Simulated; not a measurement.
# CsI2, r2SCAN: a self-consistent calculation at fixed positions

Program: an electronic-structure code (development build), plane waves with its own PAW datasets. The cell is a known structure type with other elements put in, then strained and with its atoms displaced. It was generated, and needn't be a real material.

## Input

Lengths are in Å, energies in eV and positions fractional. Keys for the starting density, mixing and convergence are left out.

```yaml
crystal:
  lattice:
    - [4.739111, 0.123286, -0.062968]
    - [-2.262787, 3.997938, 0.075334]
    - [-0.09645, 0.077556, 7.497456]
  atoms:
    - { symbol: Cs, position: [0.003163, 0.997972, 0.982376] }
    - { symbol: I, position: [0.318161, 0.686646, 0.225118] }
    - { symbol: I, position: [0.67218, 0.333939, 0.713889] }
kpoints:
  mp_grid: { grid: [4, 5, 3], shift: [0.5, 0.0, 0.0] }
magnetization:
  spin_polarized: false
scf:
  occupations: { method: fermi_dirac }
  lower_state_search: "off"
hamiltonian:
  pseudopotentials: { kind: paw }
  xc: r2scan
basis:
  ecutwfc: 500
```

## Result

- Free energy: -20743.2726 eV per cell, -6914.4242 eV per atom (its zero depends on the PAW datasets)
- Energy extrapolated to zero smearing: -20743.1849 eV per cell
- Valence electrons: 43
- k-points at the start of the run: 30
- Spin: not polarised

Electrons near each atom are the smooth valence density's integral over a sphere (radii in Å: Cs 1.40, I 1.40). The spheres may overlap, only waves up to 11 Å⁻¹ are summed, and the values aren't ionic charges.

| Atom | Electrons |
|---|---|
| Cs 1 | 6.77 |
| I 2 | 15.10 |
| I 3 | 15.06 |

Long-wave Fourier components of the smooth valence density, as its integral over the cell times exp(-iG·r), in electrons:

| h k l | d, Å | Re | Im |
|---|---|---|---|
| 0 0 1 | 7.494 | 6.14 | 0.60 |
| 1 0 0 | 4.185 | -6.34 | -0.45 |
| 0 1 0 | 4.055 | -6.39 | 0.79 |
| 1 -1 0 | 3.997 | -10.3 | -1.57 |
| 0 0 2 | 3.747 | -17.9 | -7.96 |
| 1 0 -1 | 3.673 | 25.3 | -3.99 |
| 1 0 1 | 3.635 | -16.0 | -4.17 |
| 0 1 1 | 3.600 | 25.0 | 3.18 |
| 1 -1 -1 | 3.577 | -13.8 | 1.15 |
| 0 1 -1 | 3.534 | -15.6 | 4.73 |
| 1 -1 1 | 3.478 | 21.7 | 5.59 |
| 1 0 -2 | 2.809 | 9.37 | -3.13 |
| 0 1 2 | 2.783 | 9.42 | 2.87 |
| 1 -1 -2 | 2.781 | 14.2 | -4.13 |

This state isn't known to be the ground state.
